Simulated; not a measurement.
# InGa3CaBaO8, r2SCAN: a self-consistent calculation at fixed positions

Program: an electronic-structure code (development build), plane waves with its own PAW datasets. The cell is a crystal's, with a point defect. It was generated, and needn't be a real material.

## Input

Lengths are in Å, energies in eV and positions fractional. Keys for the starting density, mixing and convergence are left out.

```yaml
crystal:
  lattice:
    - [0.07108, -0.028652, 5.295436]
    - [4.204232, -4.793851, 2.730114]
    - [4.163974, 4.821477, -2.616443]
  atoms:
    - { symbol: In, position: [0.611163, 0.134398, 0.456846] }
    - { symbol: Ga, position: [0.285828, 0.865784, 0.537722] }
    - { symbol: Ga, position: [0.630787, 0.513059, 0.854854] }
    - { symbol: Ga, position: [0.337115, 0.46372, 0.152843] }
    - { symbol: Ca, position: [0.951457, 0.519615, 0.520806] }
    - { symbol: Ba, position: [0.008782, 0.988737, 0.992986] }
    - { symbol: O, position: [0.270629, 0.145974, 0.45715] }
    - { symbol: O, position: [0.931706, 0.885481, 0.520366] }
    - { symbol: O, position: [0.261371, 0.540552, 0.888026] }
    - { symbol: O, position: [0.9262, 0.468218, 0.138221] }
    - { symbol: O, position: [0.424686, 0.663996, 0.348716] }
    - { symbol: O, position: [0.748537, 0.322485, 0.66954] }
    - { symbol: O, position: [0.607069, 0.168793, 0.210061] }
    - { symbol: O, position: [0.578748, 0.811906, 0.794381] }
kpoints:
  mp_grid: { grid: [4, 3, 3], shift: [0.0, 0.0, 0.5] }
magnetization:
  spin_polarized: false
scf:
  occupations: { method: gaussian, width: 0.0479 }
  lower_state_search: "off"
hamiltonian:
  pseudopotentials: { kind: paw }
  xc: r2scan
basis:
  ecutwfc: 500
```

## Result

- Free energy: -29324.0725 eV per cell, -2094.5766 eV per atom (its zero depends on the PAW datasets)
- Energy extrapolated to zero smearing: -29324.0725 eV per cell
- Valence electrons: 120
- k-points at the start of the run: 19
- Spin: not polarised

Electrons near each atom are the smooth valence density's integral over a sphere (radii in Å: In 1.40, Ga 1.40, Ca 1.40, Ba 1.40, O 0.95). The spheres may overlap, only waves up to 11 Å⁻¹ are summed, and the values aren't ionic charges.

| Atom | Electrons |
|---|---|
| In 1 | 13.46 |
| Ga 2 | 13.30 |
| Ga 3 | 13.04 |
| Ga 4 | 12.89 |
| Ca 5 | 8.35 |
| Ba 6 | 7.31 |
| O 7 | 5.82 |
| O 8 | 5.86 |
| O 9 | 5.70 |
| O 10 | 5.62 |
| O 11 | 5.87 |
| O 12 | 5.95 |
| O 13 | 5.82 |
| O 14 | 5.65 |

Long-wave Fourier components of the smooth valence density, as its integral over the cell times exp(-iG·r), in electrons:

| h k l | d, Å | Re | Im |
|---|---|---|---|
| 0 0 1 | 6.324 | -15.3 | -0.37 |
| 0 1 0 | 6.282 | -12.4 | -0.20 |
| 0 1 -1 | 4.793 | -11.8 | -0.32 |
| 1 1 -1 | 4.656 | -12.6 | -1.17 |
| 1 0 0 | 4.613 | -14.9 | -0.56 |
| 1 1 0 | 4.529 | 15.5 | 2.27 |
| 1 0 -1 | 4.420 | 11.7 | 0.19 |
| 0 1 1 | 4.183 | -34.0 | -1.93 |
| 1 2 -1 | 3.301 | -17.0 | -2.91 |
| 1 0 1 | 3.283 | -12.0 | 3.40 |
| 1 1 -2 | 3.270 | -8.57 | -0.91 |
| 1 -1 0 | 3.229 | -9.56 | -4.05 |
| 0 0 2 | 3.162 | 15.2 | 0.80 |
| 1 2 0 | 3.144 | 15.3 | 8.49 |

This state isn't known to be the ground state.
